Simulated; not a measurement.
# CsBr, PBE: a self-consistent calculation at fixed positions

Program: an electronic-structure code (development build), plane waves with its own PAW datasets. The cell is a known structure type with other elements put in, then strained and with its atoms displaced. It was generated, and needn't be a real material.

## Input

Lengths are in Å, energies in eV and positions fractional. Keys for the starting density, mixing and convergence are left out.

```yaml
crystal:
  lattice:
    - [4.355444, -0.087948, 0.086424]
    - [-0.087948, 4.413043, -0.034933]
    - [0.086424, -0.034933, 4.404613]
  atoms:
    - { symbol: Cs, position: [0.822754, 0.030481, 0.979969] }
    - { symbol: Br, position: [0.458967, 0.475571, 0.500869] }
kpoints:
  mp_grid: { grid: [4, 4, 4], shift: [0.0, 0.0, 0.0] }
magnetization:
  spin_polarized: false
scf:
  occupations: { method: fermi_dirac }
  lower_state_search: "off"
hamiltonian:
  pseudopotentials: { kind: paw }
  xc: pbe
basis:
  ecutwfc: 420
```

## Result

- Free energy: -8457.3580 eV per cell, -4228.6790 eV per atom (its zero depends on the PAW datasets)
- Energy extrapolated to zero smearing: -8457.3580 eV per cell
- Valence electrons: 16
- k-points at the start of the run: 36
- Spin: not polarised

Electrons near each atom are the smooth valence density's integral over a sphere (radii in Å: Cs 1.40, Br 1.40). The spheres may overlap, only waves up to 11 Å⁻¹ are summed, and the values aren't ionic charges.

| Atom | Electrons |
|---|---|
| Cs 1 | 6.70 |
| Br 2 | 6.10 |

Long-wave Fourier components of the smooth valence density, as its integral over the cell times exp(-iG·r), in electrons:

| h k l | d, Å | Re | Im |
|---|---|---|---|
| 0 1 0 | 4.410 | 0.31 | -1.73 |
| 0 0 1 | 4.402 | 0.30 | 0.68 |
| 1 0 0 | 4.350 | -2.36 | 3.39 |
| 1 -1 0 | 3.160 | 4.05 | 3.53 |
| 1 0 1 | 3.156 | 4.16 | 3.92 |
| 0 1 -1 | 3.139 | 6.22 | -0.52 |
| 0 1 1 | 3.093 | 6.21 | 0.25 |
| 1 1 0 | 3.037 | 4.57 | 3.63 |
| 1 0 -1 | 3.035 | 4.55 | 3.32 |
| 1 -1 1 | 2.616 | -1.74 | 1.97 |
| 1 -1 -1 | 2.521 | -1.10 | 1.61 |
| 1 1 1 | 2.520 | -0.74 | 0.95 |
| 1 1 -1 | 2.480 | -0.34 | 0.60 |
| 0 2 0 | 2.205 | 2.15 | -0.05 |

This state isn't known to be the ground state.
